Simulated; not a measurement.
# Bi2Pb2F2S3, HSE06: a self-consistent calculation at fixed positions

Program: an electronic-structure code (development build), plane waves with its own PAW datasets. The cell is a known structure type with other elements put in, then strained and with its atoms displaced. It was generated, and needn't be a real material.

## Input

Lengths are in Å, energies in eV and positions fractional. Keys for the starting density, mixing and convergence are left out.

```yaml
crystal:
  lattice:
    - [1.945887, 3.347195, -0.059751]
    - [-2.055363, 3.410401, -0.051236]
    - [-0.033881, -0.254983, 15.813412]
  atoms:
    - { symbol: Bi, position: [0.994693, 0.953701, 0.196713] }
    - { symbol: Bi, position: [0.99593, 0.99251, 0.808888] }
    - { symbol: Pb, position: [0.312782, 0.355031, 0.597227] }
    - { symbol: Pb, position: [0.682258, 0.687717, 0.392698] }
    - { symbol: F, position: [0.322528, 0.344772, 0.913843] }
    - { symbol: F, position: [0.660405, 0.681578, 0.087336] }
    - { symbol: S, position: [0.344934, 0.340116, 0.297687] }
    - { symbol: S, position: [0.687646, 0.665351, 0.701258] }
    - { symbol: S, position: [0.003032, 0.029001, 0.502019] }
kpoints:
  mp_grid: { grid: [3, 3, 1], shift: [0, 0, 0] }
magnetization:
  spin_polarized: false
scf:
  occupations: { method: fermi_dirac, width: 0.0791 }
hamiltonian:
  pseudopotentials: { kind: paw }
  xc: hse06
basis:
  ecutwfc: 420
```

## Result

The hybrid ran on the mesh above. Its free energy and density were then corrected to a 5×5×2 mesh, by adding the change that a PBE run showed between the two meshes.

- Free energy: -52942.5568 eV per cell, -5882.5063 eV per atom (its zero depends on the PAW datasets)
- Valence electrons: 90
- k-points at the start of the run: 5
- Spin: not polarised

Electrons near each atom are the smooth valence density's integral over a sphere (radii in Å: Bi 1.40, Pb 1.40, F 0.96, S 1.32). The spheres may overlap, only waves up to 11 Å⁻¹ are summed, and the values aren't ionic charges.

| Atom | Electrons |
|---|---|
| Bi 1 | 12.52 |
| Bi 2 | 12.47 |
| Pb 3 | 12.04 |
| Pb 4 | 12.02 |
| F 5 | 6.60 |
| F 6 | 6.60 |
| S 7 | 5.43 |
| S 8 | 5.36 |
| S 9 | 5.42 |

Long-wave Fourier components of the smooth valence density, as its integral over the cell times exp(-iG·r), in electrons:

| h k l | d, Å | Re | Im |
|---|---|---|---|
| 0 0 1 | 15.807 | -9.01 | -0.85 |
| 0 0 2 | 7.904 | -10.1 | 0.89 |
| 0 0 3 | 5.269 | -10.5 | 2.03 |
| 0 0 4 | 3.952 | -12.9 | -2.28 |
| 0 1 0 | 3.491 | 3.06 | 4.08 |
| 0 1 -1 | 3.418 | -5.30 | 2.32 |
| 0 1 1 | 3.400 | 16.3 | 0.20 |
| 1 0 0 | 3.394 | 5.25 | 0.36 |
| 1 1 0 | 3.376 | 1.00 | 4.47 |
| 1 0 -1 | 3.332 | -5.20 | -0.84 |
| 1 1 -1 | 3.324 | 12.1 | -0.49 |
| 1 0 1 | 3.304 | 13.2 | 1.24 |
| 1 1 1 | 3.280 | 0.03 | 1.70 |
| 0 1 -2 | 3.208 | -11.7 | -4.57 |

This state isn't known to be the ground state.
